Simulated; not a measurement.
# ErB2, PBE0: a self-consistent calculation at fixed positions

Program: an electronic-structure code (development build), plane waves with its own PAW datasets. The cell matches entry 1510665 of the Crystallography Open Database, at 0.965 times its volume per atom.

## Input

Lengths are in Å, energies in eV and positions fractional. Keys for the starting density, mixing and convergence are left out.

```yaml
crystal:
  lattice:
    - [3.24073794, 0.0, 0.0]
    - [-1.62036897, 2.8065581, 0.0]
    - [0.0, 0.0, 3.74463316]
  atoms:
    - { symbol: Er, position: [0.0, 0.0, 0.0] }
    - { symbol: B, position: [0.3333, 0.6667, 0.5] }
    - { symbol: B, position: [0.6666, 0.3333, 0.5] }
kpoints:
  mp_grid: { grid: [4, 4, 3], shift: [0, 0, 0] }
magnetization:
  spin_polarized: false
scf:
  occupations: { method: fermi_dirac, width: 0.0303 }
hamiltonian:
  pseudopotentials: { kind: paw }
  xc: pbe0
basis:
  ecutwfc: 420
```

## Result

The hybrid ran on the mesh above. Its free energy and density were then corrected to a 6×6×5 mesh, by adding the change that a PBE run showed between the two meshes.

- Free energy: -12394.5831 eV per cell, -4131.5277 eV per atom (its zero depends on the PAW datasets)
- Valence electrons: 28
- Spin: not polarised

Electrons near each atom are the smooth valence density's integral over a sphere (radii in Å: Er 1.40, B 1.15). The spheres may overlap, only waves up to 11 Å⁻¹ are summed, and the values aren't ionic charges.

| Atom | Electrons |
|---|---|
| Er 1 | 20.32 |
| B 2 | 3.06 |
| B 3 | 3.06 |

Long-wave Fourier components of the smooth valence density, as its integral over the cell times exp(-iG·r), in electrons:

| h k l | d, Å | Re | Im |
|---|---|---|---|
| 0 0 1 | 3.745 | 12.8 | 0.00 |
| 1 0 0 | 2.807 | 12.6 | 0.00 |
| 1 -1 0 | 2.807 | 12.7 | 0.00 |
| 0 1 0 | 2.807 | 12.7 | 0.00 |
| 1 0 1 | 2.246 | 12.4 | 0.00 |
| 1 0 -1 | 2.246 | 12.4 | 0.00 |
| 1 -1 1 | 2.246 | 12.4 | 0.00 |
| 1 -1 -1 | 2.246 | 12.4 | 0.00 |
| 0 1 1 | 2.246 | 12.4 | 0.00 |
| 0 1 -1 | 2.246 | 12.4 | 0.00 |
| 0 0 2 | 1.872 | 10.0 | 0.00 |
| 2 -1 0 | 1.620 | 7.76 | 0.00 |
| 1 1 0 | 1.620 | 7.76 | 0.00 |
| 1 -2 0 | 1.620 | 7.84 | 0.00 |

A later search on this cell and these settings reached a lower state, so the state above isn't the ground state.
